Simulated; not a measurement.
# In2Ho4, PBE +U: a self-consistent calculation at fixed positions

Program: an electronic-structure code (development build), plane waves with its own PAW datasets. The cell matches entry 1541159 of the Crystallography Open Database, at 1.050 times its volume per atom.

## Input

Lengths are in Å, energies in eV and positions fractional. Keys for the starting density, mixing and convergence are left out.

```yaml
crystal:
  lattice:
    - [5.38598965, 0.0, 0.0]
    - [-2.69299483, 4.66439915, 0.0]
    - [0.0, 0.0, 6.73553574]
  atoms:
    - { symbol: In, position: [0.3333, 0.6667, 0.25] }
    - { symbol: In, position: [0.6666, 0.3333, 0.75] }
    - { symbol: Ho, position: [0.0, 0.0, 0.0], spin: 4.0 }
    - { symbol: Ho, position: [0.0, 0.0, 0.5], spin: -4.0 }
    - { symbol: Ho, position: [0.3333, 0.6667, 0.75], spin: 4.0 }
    - { symbol: Ho, position: [0.6666, 0.3333, 0.25], spin: -4.0 }
kpoints:
  mp_grid: { grid: [4, 4, 3], shift: [0.0, 0.0, 0.0] }
magnetization:
  spin_polarized: true
scf:
  occupations: { method: fermi_dirac }
hamiltonian:
  pseudopotentials: { kind: paw }
  xc: pbe
  hubbard:
    projectors: all-electron-ortho-atomic
    sites: [{ species: Ho, l: f, u_eff: 4.39 }]
basis:
  ecutwfc: 420
```

## Result

- Free energy: -56472.8265 eV per cell, -9412.1378 eV per atom (its zero depends on the PAW datasets)
- Energy extrapolated to zero smearing: -56472.6552 eV per cell
- Valence electrons: 110
- k-points at the start of the run: 26
- Spin: collinear
- Total spin moment of the cell: about 0.0 μB

Electrons near each atom are the smooth valence density's integral over a sphere (radii in Å: In 1.40, Ho 1.40). The spheres may overlap, only waves up to 11 Å⁻¹ are summed, and the values aren't ionic charges. The spin moments are the program's own, from other spheres that don't overlap.

| Atom | Electrons | Spin moment, μB |
|---|---|---|
| In 1 | 11.57 | 0.00 |
| In 2 | 11.57 | 0.00 |
| Ho 3 | 18.85 | 3.58 |
| Ho 4 | 18.85 | -3.58 |
| Ho 5 | 18.83 | 3.75 |
| Ho 6 | 18.83 | -3.75 |

Long-wave Fourier components of the smooth valence density, as its integral over the cell times exp(-iG·r), in electrons:

| h k l | d, Å | Re | Im |
|---|---|---|---|
| 1 -1 0 | 4.664 | 6.77 | -0.01 |
| 1 0 0 | 4.664 | 6.77 | -0.01 |
| 0 1 0 | 4.664 | 6.79 | 0.00 |
| 1 -1 1 | 3.835 | -11.0 | 0.00 |
| 1 -1 -1 | 3.835 | 11.0 | 0.01 |
| 1 0 1 | 3.835 | 11.0 | 0.00 |
| 1 0 -1 | 3.835 | -11.0 | 0.00 |
| 0 1 1 | 3.835 | -11.0 | 0.00 |
| 0 1 -1 | 3.835 | 11.0 | 0.00 |
| 0 0 2 | 3.368 | -16.7 | 0.00 |
| 1 -1 2 | 2.730 | 44.6 | 0.01 |
| 1 -1 -2 | 2.730 | 44.6 | 0.01 |
| 1 0 2 | 2.730 | 44.6 | 0.00 |
| 1 0 -2 | 2.730 | 44.6 | 0.00 |

This state isn't known to be the ground state. An open f shell has many self-consistent states, and a run often ends in a higher one.
